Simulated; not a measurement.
# TeO7Zr2BaB2Cu, a composed functional: a self-consistent calculation at fixed positions

Program: an electronic-structure code (development build), plane waves with its own PAW datasets. The cell is a stack of two films. It was generated, and needn't be a real material.

## Input

Lengths are in Å, energies in eV and positions fractional. Keys for the starting density, mixing and convergence are left out.

```yaml
crystal:
  lattice:
    - [3.979719, 0.055973, 0.102453]
    - [1.052386, -5.805027, 0.033563]
    - [0.254536, -0.006917, 9.110939]
  atoms:
    - { symbol: Te, position: [0.264629, 0.958262, 0.323208] }
    - { symbol: O, position: [0.523802, 0.436717, 0.238868] }
    - { symbol: O, position: [0.099705, 0.299805, 0.047936] }
    - { symbol: Zr, position: [0.63898, 0.166241, 0.081128] }
    - { symbol: Zr, position: [0.94871, 0.580008, 0.191812] }
    - { symbol: Ba, position: [0.812671, 0.765004, 0.541867] }
    - { symbol: B, position: [0.418524, 0.439145, 0.808021] }
    - { symbol: B, position: [0.238655, 0.193429, 0.615104] }
    - { symbol: O, position: [0.28928, 0.427449, 0.680373] }
    - { symbol: O, position: [0.604636, 0.629359, 0.827042] }
    - { symbol: O, position: [0.058269, 0.231647, 0.50396] }
    - { symbol: O, position: [0.419698, 0.287698, 0.910913] }
    - { symbol: O, position: [0.300999, 0.987808, 0.682323] }
    - { symbol: Cu, position: [0.350491, 0.960799, 0.869159], spin: 0.23 }
kpoints:
  mp_grid: { grid: [5, 3, 2], shift: [0.0, 0.5, 0.5] }
magnetization:
  spin_polarized: true
scf:
  occupations: { method: fermi_dirac, width: 0.0129 }
  lower_state_search: "off"
hamiltonian:
  pseudopotentials: { kind: paw }
  xc:
    exchange: { pbe: { weight: 1.0, kappa: 1.206, mu: 0.1023 } }
    correlation: { pbe: { weight: 1.0, beta: 0.0708 } }
basis:
  ecutwfc: 420
```

## Result

- Free energy: -31697.9028 eV per cell, -2264.1359 eV per atom (its zero depends on the PAW datasets)
- Valence electrons: 117
- Spin: collinear
- Total spin moment of the cell: about 1.0 μB

Electrons near each atom are the smooth valence density's integral over a sphere (radii in Å: Te 1.40, O 0.95, Zr 1.40, Ba 1.40, B 1.15, Cu 1.40). The spheres may overlap, only waves up to 11 Å⁻¹ are summed, and the values aren't ionic charges. The spin moments are the program's own, from other spheres that don't overlap.

| Atom | Electrons | Spin moment, μB |
|---|---|---|
| Te 1 | 14.28 | 0.02 |
| O 2 | 5.66 | 0.00 |
| O 3 | 5.73 | -0.01 |
| Zr 4 | 10.45 | 0.04 |
| Zr 5 | 10.06 | 0.15 |
| Ba 6 | 7.46 | 0.01 |
| B 7 | 5.76 | 0.00 |
| B 8 | 5.43 | 0.00 |
| O 9 | 5.98 | 0.00 |
| O 10 | 5.70 | 0.03 |
| O 11 | 5.90 | 0.02 |
| O 12 | 6.09 | 0.00 |
| O 13 | 5.97 | 0.00 |
| Cu 14 | 19.16 | 0.05 |

Long-wave Fourier components of the smooth valence density, as its integral over the cell times exp(-iG·r), in electrons:

| h k l | d, Å | Re | Im |
|---|---|---|---|
| 0 0 1 | 9.101 | 12.7 | 2.62 |
| 0 1 0 | 5.819 | 15.1 | -8.00 |
| 0 1 1 | 4.909 | -2.48 | -3.36 |
| 0 1 -1 | 4.897 | 1.42 | -16.7 |
| 0 0 2 | 4.551 | -9.89 | 7.16 |
| 1 0 0 | 3.922 | -15.2 | -27.0 |
| 1 0 1 | 3.672 | -3.33 | -14.0 |
| 0 1 2 | 3.589 | -5.60 | 6.74 |
| 0 1 -2 | 3.580 | 16.3 | -33.3 |
| 1 0 -1 | 3.535 | -26.9 | 15.9 |
| 1 1 0 | 3.532 | -16.2 | -21.3 |
| 1 1 1 | 3.348 | 4.10 | -4.26 |
| 1 1 -1 | 3.240 | -8.97 | 10.5 |
| 1 0 2 | 3.051 | 27.4 | -8.25 |

This state isn't known to be the ground state.
